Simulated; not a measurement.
# Zr2S2Sn2, r2SCAN: a self-consistent calculation at fixed positions

Program: an electronic-structure code (development build), plane waves with its own PAW datasets. The cell is disordered. It was generated, and needn't be a real material.

## Input

Lengths are in Å, energies in eV and positions fractional. Keys for the starting density, mixing and convergence are left out.

```yaml
crystal:
  lattice:
    - [4.7859, 0.905084, 0.319175]
    - [0.117268, 5.142064, -0.445116]
    - [-0.718154, -0.842968, 4.969699]
  atoms:
    - { symbol: Zr, position: [0.309989, 0.91462, 0.212583] }
    - { symbol: Zr, position: [0.810909, 0.113145, 0.606163] }
    - { symbol: S, position: [0.733874, 0.661038, 0.83019] }
    - { symbol: S, position: [0.248101, 0.70573, 0.665602] }
    - { symbol: Sn, position: [0.298, 0.327643, 0.904193] }
    - { symbol: Sn, position: [0.861442, 0.44751, 0.230556] }
kpoints:
  mp_grid: { grid: [4, 4, 4], shift: [0.5, 0.5, 0.5] }
magnetization:
  spin_polarized: false
scf:
  occupations: { method: gaussian, width: 0.1637 }
  lower_state_search: "off"
hamiltonian:
  pseudopotentials: { kind: paw }
  xc: r2scan
basis:
  ecutwfc: 500
```

## Result

- Free energy: -22278.5885 eV per cell, -3713.0981 eV per atom (its zero depends on the PAW datasets)
- Energy extrapolated to zero smearing: -22278.5590 eV per cell
- Valence electrons: 64
- k-points at the start of the run: 32
- Spin: not polarised

Electrons near each atom are the smooth valence density's integral over a sphere (radii in Å: Zr 1.40, S 1.32, Sn 1.40). The spheres may overlap, only waves up to 11 Å⁻¹ are summed, and the values aren't ionic charges.

| Atom | Electrons |
|---|---|
| Zr 1 | 9.98 |
| Zr 2 | 10.06 |
| S 3 | 5.45 |
| S 4 | 5.49 |
| Sn 5 | 12.53 |
| Sn 6 | 12.40 |

Long-wave Fourier components of the smooth valence density, as its integral over the cell times exp(-iG·r), in electrons:

| h k l | d, Å | Re | Im |
|---|---|---|---|
| 0 0 1 | 4.919 | 5.41 | -0.23 |
| 0 1 0 | 4.913 | -4.84 | -6.75 |
| 1 0 0 | 4.773 | 3.47 | -2.16 |
| 0 1 -1 | 3.980 | -11.4 | -4.36 |
| 1 1 0 | 3.784 | -1.96 | -7.25 |
| 1 0 -1 | 3.528 | -6.13 | -6.14 |
| 1 1 -1 | 3.397 | 6.60 | -3.77 |
| 1 0 1 | 3.331 | -2.35 | -12.9 |
| 1 -1 0 | 3.149 | -5.97 | -1.16 |
| 0 1 1 | 3.125 | -4.34 | -1.28 |
| 1 -1 1 | 2.802 | -2.71 | 8.75 |
| 1 1 1 | 2.715 | -25.6 | 1.62 |
| 1 -1 -1 | 2.525 | 16.2 | -16.4 |
| 0 0 2 | 2.459 | -8.76 | -1.83 |

This state isn't known to be the ground state.
